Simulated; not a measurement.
# I6Y2, PBE: a self-consistent calculation at fixed positions

Program: an electronic-structure code (development build), plane waves with its own PAW datasets. The cell is strained, with displaced atoms. It was generated, and needn't be a real material.

## Input

Lengths are in Å, energies in eV and positions fractional. Keys for the starting density, mixing and convergence are left out.

```yaml
crystal:
  lattice:
    - [7.26253, 0.159733, 0.161106]
    - [-3.492932, 6.288485, -0.206409]
    - [-3.435376, 1.90781, 6.684377]
  atoms:
    - { symbol: I, position: [0.078286, 0.577027, 0.257809] }
    - { symbol: I, position: [0.410945, 0.259656, 0.248769] }
    - { symbol: I, position: [0.742186, 0.93414, 0.249892] }
    - { symbol: I, position: [0.928622, 0.411515, 0.757159] }
    - { symbol: I, position: [0.58085, 0.741382, 0.750778] }
    - { symbol: I, position: [0.249769, 0.051468, 0.73979] }
    - { symbol: "Y", position: [0.182762, 0.834414, 0.491835] }
    - { symbol: "Y", position: [0.830512, 0.179157, 0.483839] }
kpoints:
  mp_grid: { grid: [3, 3, 3], shift: [0.0, 0.0, 0.5] }
magnetization:
  spin_polarized: false
scf:
  occupations: { method: fermi_dirac }
  lower_state_search: "off"
hamiltonian:
  pseudopotentials: { kind: paw }
  xc: pbe
basis:
  ecutwfc: 420
```

## Result

- Free energy: -52785.0535 eV per cell, -6598.1317 eV per atom (its zero depends on the PAW datasets)
- Energy extrapolated to zero smearing: -52785.0535 eV per cell
- Valence electrons: 124
- k-points at the start of the run: 14
- Spin: not polarised

Electrons near each atom are the smooth valence density's integral over a sphere (radii in Å: I 1.40, Y 1.40). The spheres may overlap, only waves up to 11 Å⁻¹ are summed, and the values aren't ionic charges.

| Atom | Electrons |
|---|---|
| I 1 | 15.22 |
| I 2 | 15.14 |
| I 3 | 15.19 |
| I 4 | 15.15 |
| I 5 | 15.13 |
| I 6 | 15.19 |
| Y 7 | 8.93 |
| Y 8 | 8.89 |

Long-wave Fourier components of the smooth valence density, as the integral over the cell of the density times exp(-iG·r), in electrons:

| h k l | d, Å | Re | Im |
|---|---|---|---|
| 0 0 1 | 6.798 | -18.9 | -1.32 |
| 1 0 0 | 6.163 | 7.95 | -1.56 |
| 0 1 0 | 6.144 | 8.38 | -0.03 |
| 1 -1 -1 | 5.821 | 7.61 | 1.42 |
| 1 -1 0 | 5.429 | -12.4 | 1.90 |
| 1 0 -1 | 5.389 | -8.92 | 1.78 |
| 0 1 1 | 5.299 | -12.8 | 0.30 |
| 0 1 -1 | 4.060 | -3.12 | -0.53 |
| 1 0 1 | 4.032 | -4.96 | 1.68 |
| 1 -1 -2 | 3.824 | -2.62 | 2.15 |
| 1 1 0 | 3.734 | -20.3 | -2.19 |
| 2 -1 -1 | 3.626 | -14.0 | -1.56 |
| 1 -2 -1 | 3.590 | -32.2 | 1.53 |
| 1 -1 1 | 3.500 | 8.60 | 0.38 |

This state isn't known to be the ground state.
